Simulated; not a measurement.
# K2La2O4, PBE: a self-consistent calculation at fixed positions

Program: an electronic-structure code (development build), plane waves with its own PAW datasets. The cell is strained, with displaced atoms. It was generated, and needn't be a real material.

## Input

Lengths are in Å, energies in eV and positions fractional. Keys for the starting density, mixing and convergence are left out.

```yaml
crystal:
  lattice:
    - [5.496141, 3.395141, -0.102662]
    - [-1.782149, 3.308715, 0.057815]
    - [1.696797, 1.166156, 6.483067]
  atoms:
    - { symbol: K, position: [0.99108, 0.024243, 0.007007] }
    - { symbol: K, position: [0.474559, 0.518859, 0.010286] }
    - { symbol: La, position: [0.021792, 0.494653, 0.49714] }
    - { symbol: La, position: [0.486617, 0.987469, 0.526913] }
    - { symbol: O, position: [0.260605, 0.525367, 0.684082] }
    - { symbol: O, position: [0.756678, 0.967214, 0.706728] }
    - { symbol: O, position: [0.253168, 0.990627, 0.286341] }
    - { symbol: O, position: [0.729653, 0.450323, 0.303275] }
kpoints:
  mp_grid: { grid: [3, 5, 3], shift: [0.0, 0.5, 0.5] }
magnetization:
  spin_polarized: false
scf:
  occupations: { method: fermi_dirac }
  lower_state_search: "off"
hamiltonian:
  pseudopotentials: { kind: paw }
  xc: pbe
basis:
  ecutwfc: 420
```

## Result

- Free energy: -17855.8665 eV per cell, -2231.9833 eV per atom (its zero depends on the PAW datasets)
- Energy extrapolated to zero smearing: -17855.8665 eV per cell
- Valence electrons: 64
- k-points at the start of the run: 23
- Spin: not polarised

Electrons near each atom are the smooth valence density's integral over a sphere (radii in Å: K 1.40, La 1.40, O 0.95). The spheres may overlap, only waves up to 11 Å⁻¹ are summed, and the values aren't ionic charges.

| Atom | Electrons |
|---|---|
| K 1 | 7.86 |
| K 2 | 7.87 |
| La 3 | 8.24 |
| La 4 | 8.27 |
| O 5 | 5.67 |
| O 6 | 5.57 |
| O 7 | 5.59 |
| O 8 | 5.55 |

Long-wave Fourier components of the smooth valence density, as the integral over the cell of the density times exp(-iG·r), in electrons:

| h k l | d, Å | Re | Im |
|---|---|---|---|
| 0 0 1 | 6.512 | -8.79 | 0.12 |
| 1 0 0 | 6.182 | -1.01 | -2.52 |
| 1 0 1 | 5.302 | -0.11 | 0.55 |
| 1 0 -1 | 3.956 | 0.81 | 1.17 |
| 0 1 0 | 3.750 | 0.17 | 0.65 |
| 0 1 1 | 3.295 | -1.77 | 0.28 |
| 1 0 2 | 3.294 | -1.20 | -0.22 |
| 1 1 0 | 3.276 | 4.27 | -0.30 |
| 0 0 2 | 3.256 | 4.20 | -3.48 |
| 0 1 -1 | 3.206 | 3.96 | -1.29 |
| 2 0 1 | 3.164 | 5.65 | 2.91 |
| 1 1 1 | 3.162 | 0.95 | -3.77 |
| 1 -1 0 | 3.141 | 1.08 | 3.18 |
| 2 0 0 | 3.091 | -0.13 | 1.79 |

This state isn't known to be the ground state.
